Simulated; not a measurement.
# LiGa2Pd, PBE0 with spin-orbit coupling: a self-consistent calculation at fixed positions

Program: an electronic-structure code (development build), plane waves with its own PAW datasets. The cell is strained, with displaced atoms. It was generated, and needn't be a real material.

## Input

Lengths are in Å, energies in eV and positions fractional. Keys for the starting density, mixing and convergence are left out.

```yaml
crystal:
  lattice:
    - [0.051206, 2.931316, 2.959419]
    - [2.948883, 0.023377, 2.987249]
    - [2.956836, 2.967099, 0.015423]
  atoms:
    - { symbol: Li, position: [0.075805, 0.069058, 0.971893] }
    - { symbol: Ga, position: [0.15553, 0.304677, 0.367521] }
    - { symbol: Ga, position: [0.757473, 0.810091, 0.706712] }
    - { symbol: Pd, position: [0.583529, 0.499944, 0.461465] }
kpoints:
  mp_grid: { grid: [3, 3, 3], shift: [0, 0, 0] }
magnetization:
  noncollinear: true
  spin_orbit: true
scf:
  occupations: { method: fermi_dirac }
hamiltonian:
  pseudopotentials: { kind: paw_fr }
  xc: pbe0
basis:
  ecutwfc: 420
```

## Result

The hybrid ran on the mesh above. Its free energy and density were then corrected to a 5×5×5 mesh, by adding the change that a PBE run showed between the two meshes.

- Free energy: -14743.4076 eV per cell, -3685.8519 eV per atom (its zero depends on the PAW datasets)
- Valence electrons: 47
- k-points at the start of the run: 14
- Spin: spinor wavefunctions, with every site's spin moment under 0.01 μB

Electrons near each atom are the smooth valence density's integral over a sphere (radii in Å: Li 1.40, Ga 1.40, Pd 1.40). The spheres may overlap, only waves up to 11 Å⁻¹ are summed, and the values aren't ionic charges.

| Atom | Electrons |
|---|---|
| Li 1 | 3.55 |
| Ga 2 | 13.16 |
| Ga 3 | 12.48 |
| Pd 4 | 18.11 |

Long-wave Fourier components of the smooth valence density, as its integral over the cell times exp(-iG·r), in electrons:

| h k l | d, Å | Re | Im |
|---|---|---|---|
| 1 1 1 | 3.433 | -7.76 | 1.15 |
| 0 0 1 | 3.410 | -19.6 | -0.51 |
| 0 1 0 | 3.397 | -10.6 | -1.00 |
| 1 0 0 | 3.354 | -3.31 | 7.13 |
| 1 1 0 | 2.965 | -5.82 | -5.88 |
| 1 0 1 | 2.937 | -4.79 | -4.52 |
| 0 1 1 | 2.927 | -0.18 | 11.2 |
| 1 2 1 | 2.099 | 19.1 | -12.5 |
| 1 1 2 | 2.094 | 18.6 | -7.00 |
| 0 1 -1 | 2.091 | 21.2 | -4.28 |
| 2 1 1 | 2.082 | 19.9 | -7.68 |
| 1 0 -1 | 2.068 | 15.1 | -1.54 |
| 1 -1 0 | 2.052 | 18.8 | 4.07 |
| 2 2 1 | 1.793 | -2.37 | 2.24 |

This state isn't known to be the ground state.
